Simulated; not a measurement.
# P2Tl2O7, a composed functional: a self-consistent calculation at fixed positions

Program: an electronic-structure code (development build), plane waves with its own PAW datasets. The cell is a crystal's, with a point defect. It was generated, and needn't be a real material.

## Input

Lengths are in Å, energies in eV and positions fractional. Keys for the starting density, mixing and convergence are left out.

```yaml
crystal:
  lattice:
    - [2.746652, 4.123084, 0.000958]
    - [2.736118, -4.115989, -0.071349]
    - [0.092259, -0.063831, -7.251019]
  atoms:
    - { symbol: P, position: [0.362253, 0.651299, 0.752691] }
    - { symbol: P, position: [0.641704, 0.335678, 0.242622] }
    - { symbol: Tl, position: [0.99714, 0.999908, 0.992312] }
    - { symbol: Tl, position: [0.980872, 0.00291, 0.503545] }
    - { symbol: O, position: [0.700652, 0.773428, 0.759588] }
    - { symbol: O, position: [0.287464, 0.224361, 0.262269] }
    - { symbol: O, position: [0.755317, 0.712513, 0.253385] }
    - { symbol: O, position: [0.25164, 0.303971, 0.752421] }
    - { symbol: O, position: [0.74968, 0.228714, 0.430798] }
    - { symbol: O, position: [0.758607, 0.236521, 0.064653] }
    - { symbol: O, position: [0.223527, 0.725305, 0.570488] }
kpoints:
  mp_grid: { grid: [4, 4, 3], shift: [0.0, 0.5, 0.0] }
magnetization:
  spin_polarized: false
scf:
  occupations: { method: gaussian, width: 0.1057 }
  lower_state_search: "off"
hamiltonian:
  pseudopotentials: { kind: paw }
  xc: { exchange: r2scan, correlation: pbesol }
basis:
  ecutwfc: 500
```

## Result

- Free energy: -28456.2922 eV per cell, -2586.9357 eV per atom (its zero depends on the PAW datasets)
- Energy extrapolated to zero smearing: -28456.2922 eV per cell
- Valence electrons: 78
- k-points at the start of the run: 24
- Spin: not polarised

Electrons near each atom are the smooth valence density's integral over a sphere (radii in Å: P 1.39, Tl 1.40, O 0.95). The spheres may overlap, only waves up to 11 Å⁻¹ are summed, and the values aren't ionic charges.

| Atom | Electrons |
|---|---|
| P 1 | 7.72 |
| P 2 | 7.86 |
| Tl 3 | 11.20 |
| Tl 4 | 11.30 |
| O 5 | 5.91 |
| O 6 | 5.82 |
| O 7 | 5.73 |
| O 8 | 5.85 |
| O 9 | 5.91 |
| O 10 | 5.91 |
| O 11 | 5.84 |

Long-wave Fourier components of the smooth valence density, as its integral over the cell times exp(-iG·r), in electrons:

| h k l | d, Å | Re | Im |
|---|---|---|---|
| 0 0 1 | 7.248 | -5.00 | -1.38 |
| 1 0 0 | 4.570 | 13.5 | 6.43 |
| 0 1 0 | 4.557 | 14.6 | -5.30 |
| 1 -1 0 | 4.119 | 19.7 | 3.35 |
| 0 1 1 | 3.913 | -10.1 | -4.90 |
| 1 0 1 | 3.886 | 9.82 | 4.38 |
| 1 0 -1 | 3.846 | -10.8 | 3.97 |
| 0 1 -1 | 3.805 | 10.8 | -2.92 |
| 0 0 2 | 3.624 | 1.93 | -1.46 |
| 1 -1 -1 | 3.609 | 14.7 | -2.97 |
| 1 -1 1 | 3.554 | -5.90 | 1.68 |
| 0 1 2 | 2.881 | 19.3 | -2.19 |
| 1 0 2 | 2.856 | 14.4 | 3.34 |
| 1 0 -2 | 2.824 | 20.4 | 4.80 |

This state isn't known to be the ground state.
